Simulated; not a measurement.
# Bi4Se4Te2, PBE: a self-consistent calculation at fixed positions

Program: an electronic-structure code (development build), plane waves with its own PAW datasets. The cell is a slab in vacuum. It was generated, and needn't be a real material.

## Input

Lengths are in Å, energies in eV and positions fractional. Keys for the starting density, mixing and convergence are left out.

```yaml
crystal:
  lattice:
    - [4.116839, 0.0, 0.0]
    - [-1.87241, -10.042969, 0.0]
    - [0.0, 0.0, 22.85751798]
  atoms:
    - { symbol: Bi, position: [0.355707, 0.194443, 0.35696685] }
    - { symbol: Bi, position: [0.851835, 0.206159, 0.51344124] }
    - { symbol: Bi, position: [0.163511, 0.822026, 0.48586887] }
    - { symbol: Bi, position: [0.676141, 0.831798, 0.64303315] }
    - { symbol: Se, position: [0.057981, 0.637225, 0.38588847] }
    - { symbol: Se, position: [0.583727, 0.668282, 0.54281141] }
    - { symbol: Se, position: [0.435177, 0.382258, 0.45534355] }
    - { symbol: Se, position: [0.952869, 0.398578, 0.6129731] }
    - { symbol: Te, position: [0.770777, 0.016271, 0.41824356] }
    - { symbol: Te, position: [0.248987, 0.035146, 0.57789843] }
kpoints:
  mp_grid: { grid: [5, 2, 1], shift: [0.0, 0.5, 0.0] }
magnetization:
  spin_polarized: false
scf:
  occupations: { method: fermi_dirac }
hamiltonian:
  pseudopotentials: { kind: paw }
  xc: pbe
basis:
  ecutwfc: 420
```

## Result

- Free energy: -85419.9211 eV per cell, -8541.9921 eV per atom (its zero depends on the PAW datasets)
- Energy extrapolated to zero smearing: -85419.7525 eV per cell
- Valence electrons: 156
- k-points at the start of the run: 5
- Spin: not polarised

Electrons near each atom are the smooth valence density's integral over a sphere (radii in Å: Bi 1.40, Se 1.40, Te 1.40). The spheres may overlap, only waves up to 11 Å⁻¹ are summed, and the values aren't ionic charges.

| Atom | Electrons |
|---|---|
| Bi 1 | 12.67 |
| Bi 2 | 12.72 |
| Bi 3 | 12.70 |
| Bi 4 | 12.65 |
| Se 5 | 14.64 |
| Se 6 | 14.80 |
| Se 7 | 14.72 |
| Se 8 | 14.63 |
| Te 9 | 14.11 |
| Te 10 | 14.09 |

Long-wave Fourier components of the smooth valence density, as its integral over the cell times exp(-iG·r), in electrons:

| h k l | d, Å | Re | Im |
|---|---|---|---|
| 0 0 1 | 22.858 | -130 | -0.65 |
| 0 0 2 | 11.429 | 68.9 | 0.84 |
| 0 1 0 | 10.043 | 9.76 | -1.13 |
| 0 1 1 | 9.195 | -16.8 | 1.49 |
| 0 1 -1 | 9.195 | 1.33 | 0.33 |
| 0 0 3 | 7.619 | -7.62 | -0.41 |
| 0 1 2 | 7.544 | 12.9 | -1.14 |
| 0 1 -2 | 7.544 | -6.10 | 0.42 |
| 0 1 3 | 6.070 | -2.46 | 0.46 |
| 0 1 -3 | 6.070 | 1.76 | -1.11 |
| 0 0 4 | 5.714 | -25.0 | -0.43 |
| 0 2 0 | 5.021 | -11.3 | -1.14 |
| 0 1 4 | 4.967 | -4.07 | -0.19 |
| 0 1 -4 | 4.967 | 3.88 | 2.24 |

This state isn't known to be the ground state.
